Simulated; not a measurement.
# Fe2, PBE: a self-consistent calculation at fixed positions

Program: an electronic-structure code (development build), plane waves with its own PAW datasets. The cell is strained, with displaced atoms. It was generated, and needn't be a real material.

## Input

Lengths are in Å, energies in eV and positions fractional. Keys for the starting density, mixing and convergence are left out.

```yaml
crystal:
  lattice:
    - [0.02757, 2.893269, 2.891956]
    - [1.466381, -1.478271, 1.491399]
    - [1.5584, 1.538065, -1.523624]
  atoms:
    - { symbol: Fe, position: [0.983628, 0.989642, 0.975692] }
    - { symbol: Fe, position: [0.513933, 0.547573, 0.509973] }
kpoints:
  mp_grid: { grid: [5, 7, 7], shift: [0.5, 0.0, 0.0] }
magnetization:
  spin_polarized: false
scf:
  occupations: { method: fermi_dirac }
  lower_state_search: "off"
hamiltonian:
  pseudopotentials: { kind: paw }
  xc: pbe
basis:
  ecutwfc: 420
```

## Result

- Free energy: -8959.3925 eV per cell, -4479.6962 eV per atom (its zero depends on the PAW datasets)
- Energy extrapolated to zero smearing: -8959.2592 eV per cell
- Valence electrons: 32
- k-points at the start of the run: 123
- Spin: not polarised

Electrons near each atom are the smooth valence density's integral over a sphere (radii in Å: Fe 1.40). The spheres may overlap, only waves up to 11 Å⁻¹ are summed, and the values aren't ionic charges.

| Atom | Electrons |
|---|---|
| Fe 1 | 15.66 |
| Fe 2 | 15.66 |

Long-wave Fourier components of the smooth valence density, as its integral over the cell times exp(-iG·r), in electrons:

| h k l | d, Å | Re | Im |
|---|---|---|---|
| 1 0 0 | 4.090 | -0.02 | 2.52 |
| 0 0 1 | 2.517 | -0.10 | 2.20 |
| 0 1 0 | 2.417 | 0.42 | 3.56 |
| 1 0 1 | 2.154 | 17.5 | 0.92 |
| 1 0 -1 | 2.133 | 17.7 | -0.66 |
| 0 1 -1 | 2.131 | 17.4 | -2.85 |
| 1 1 0 | 2.090 | 16.6 | -1.82 |
| 1 -1 0 | 2.071 | 17.0 | 2.13 |
| 2 0 0 | 2.045 | 16.7 | 0.26 |
| 1 -1 1 | 1.890 | -0.06 | 0.35 |
| 1 1 -1 | 1.890 | 0.41 | 2.66 |
| 2 0 1 | 1.596 | -0.23 | 3.77 |
| 2 0 -1 | 1.579 | 0.03 | 1.08 |
| 2 1 0 | 1.569 | 0.47 | 4.56 |

This state isn't known to be the ground state.
